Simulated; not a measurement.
# RhFe, a composed functional: a self-consistent calculation at fixed positions

Program: an electronic-structure code (development build), plane waves with its own PAW datasets. The cell is a known structure type with other elements put in, then strained and with its atoms displaced. It was generated, and needn't be a real material.

## Input

Lengths are in Å, energies in eV and positions fractional. Keys for the starting density, mixing and convergence are left out.

```yaml
crystal:
  lattice:
    - [3.020245, -0.000807, 0.031306]
    - [-0.000807, 2.937471, -0.015801]
    - [0.031306, -0.015801, 2.815262]
  atoms:
    - { symbol: Rh, position: [0.504302, 0.510568, 0.487185], spin: 1.0 }
    - { symbol: Fe, position: [0.003519, 0.995224, 0.987586], spin: 4.0 }
kpoints:
  mp_grid: { grid: [6, 6, 6], shift: [0.0, 0.0, 0.0] }
magnetization:
  spin_polarized: true
scf:
  occupations: { method: fermi_dirac }
hamiltonian:
  pseudopotentials: { kind: paw }
  xc: { exchange: r2scan, correlation: pbesol }
basis:
  ecutwfc: 500
```

## Result

- Free energy: -10913.5087 eV per cell, -5456.7544 eV per atom (its zero depends on the PAW datasets)
- Energy extrapolated to zero smearing: -10913.4849 eV per cell
- Valence electrons: 33
- k-points at the start of the run: 112
- Spin: collinear
- Total spin moment of the cell: about 4.3 μB

Electrons near each atom are the smooth valence density's integral over a sphere (radii in Å: Rh 1.40, Fe 1.40). The spheres may overlap, only waves up to 11 Å⁻¹ are summed, and the values aren't ionic charges. The spin moments are the program's own, from other spheres that don't overlap.

| Atom | Electrons | Spin moment, μB |
|---|---|---|
| Rh 1 | 16.63 | 1.07 |
| Fe 2 | 15.90 | 3.36 |

Long-wave Fourier components of the smooth valence density, as the integral over the cell of the density times exp(-iG·r), in electrons:

| h k l | d, Å | Re | Im |
|---|---|---|---|
| 1 0 0 | 3.020 | 0.63 | 0.04 |
| 0 1 0 | 2.937 | 0.71 | 1.05 |
| 0 0 1 | 2.815 | 0.81 | 0.04 |
| 1 -1 0 | 2.106 | 16.0 | -0.17 |
| 1 1 0 | 2.105 | 15.9 | -0.60 |
| 1 0 1 | 2.081 | 15.7 | 0.86 |
| 0 1 -1 | 2.043 | 15.3 | -1.42 |
| 1 0 -1 | 2.037 | 15.3 | -1.58 |
| 0 1 1 | 2.021 | 15.2 | 1.01 |
| 1 -1 1 | 1.705 | 2.07 | -0.42 |
| 1 1 1 | 1.692 | 2.03 | 0.66 |
| 1 1 -1 | 1.680 | 2.12 | 0.36 |
| 1 -1 -1 | 1.668 | 2.02 | -0.69 |
| 2 0 0 | 1.510 | 9.80 | -0.47 |

This state isn't known to be the ground state.
